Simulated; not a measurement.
# Mn2Ba2Ge2, PBEsol +U: a self-consistent calculation at fixed positions

Program: an electronic-structure code (development build), plane waves with its own PAW datasets. The cell is strained, with displaced atoms. It was generated, and needn't be a real material.

## Input

Lengths are in Å, energies in eV and positions fractional. Keys for the starting density, mixing and convergence are left out.

```yaml
crystal:
  lattice:
    - [4.636124, -0.086344, -0.005484]
    - [-0.086344, 4.576843, 0.035733]
    - [-0.009653, 0.06289, 7.886334]
  atoms:
    - { symbol: Mn, position: [0.987283, 0.998676, 0.991386], spin: 4.5 }
    - { symbol: Mn, position: [0.467083, 0.497108, 0.008733], spin: 4.5 }
    - { symbol: Ba, position: [0.483299, 0.020916, 0.674587] }
    - { symbol: Ba, position: [0.02225, 0.515887, 0.339826] }
    - { symbol: Ge, position: [0.515066, 0.010067, 0.188907] }
    - { symbol: Ge, position: [0.049887, 0.515834, 0.808719] }
kpoints:
  mp_grid: { grid: [4, 4, 3], shift: [0.5, 0.0, 0.5] }
magnetization:
  spin_polarized: true
  magnetic_field: 7.32
scf:
  occupations: { method: cold, width: 0.0109 }
  lower_state_search: full
hamiltonian:
  pseudopotentials: { kind: paw }
  xc: pbesol
  hubbard:
    projectors: all-electron-ortho-atomic
    sites: [{ species: Mn, l: d, u_eff: 4.1 }]
basis:
  ecutwfc: 420
```

## Result

- Free energy: -27968.2325 eV per cell, -4661.3721 eV per atom (its zero depends on the PAW datasets)
- Energy extrapolated to zero smearing: -27968.2325 eV per cell
- Valence electrons: 78
- k-points at the start of the run: 24
- Spin: collinear
- Total spin moment of the cell: about 0.0 μB

Electrons near each atom are the smooth valence density's integral over a sphere (radii in Å: Mn 1.40, Ba 1.40, Ge 1.40). The spheres may overlap, only waves up to 11 Å⁻¹ are summed, and the values aren't ionic charges. The spin moments are the program's own, from other spheres that don't overlap.

| Atom | Electrons | Spin moment, μB |
|---|---|---|
| Mn 1 | 13.91 | -4.38 |
| Mn 2 | 13.99 | 4.24 |
| Ba 3 | 7.41 | 0.00 |
| Ba 4 | 7.37 | 0.01 |
| Ge 5 | 12.95 | 0.00 |
| Ge 6 | 13.01 | 0.00 |

Long-wave Fourier components of the smooth valence density, as its integral over the cell times exp(-iG·r), in electrons:

| h k l | d, Å | Re | Im |
|---|---|---|---|
| 0 0 1 | 7.886 | 29.6 | 0.44 |
| 1 0 0 | 4.634 | -0.34 | -5.60 |
| 0 1 0 | 4.574 | 0.01 | 0.12 |
| 1 0 -1 | 3.998 | -4.44 | -14.5 |
| 1 0 1 | 3.992 | 3.42 | 11.0 |
| 0 1 1 | 3.984 | -0.10 | -10.6 |
| 0 0 2 | 3.943 | 1.66 | 0.20 |
| 0 1 -1 | 3.930 | 1.26 | 10.7 |
| 1 -1 0 | 3.318 | -6.83 | 4.57 |
| 1 1 0 | 3.196 | -5.68 | 9.98 |
| 1 -1 -1 | 3.072 | 17.8 | 3.79 |
| 1 -1 1 | 3.044 | 16.2 | 3.93 |
| 0 1 2 | 3.010 | -2.14 | -17.0 |
| 1 0 -2 | 3.006 | -1.66 | -20.2 |

This state isn't known to be the ground state.
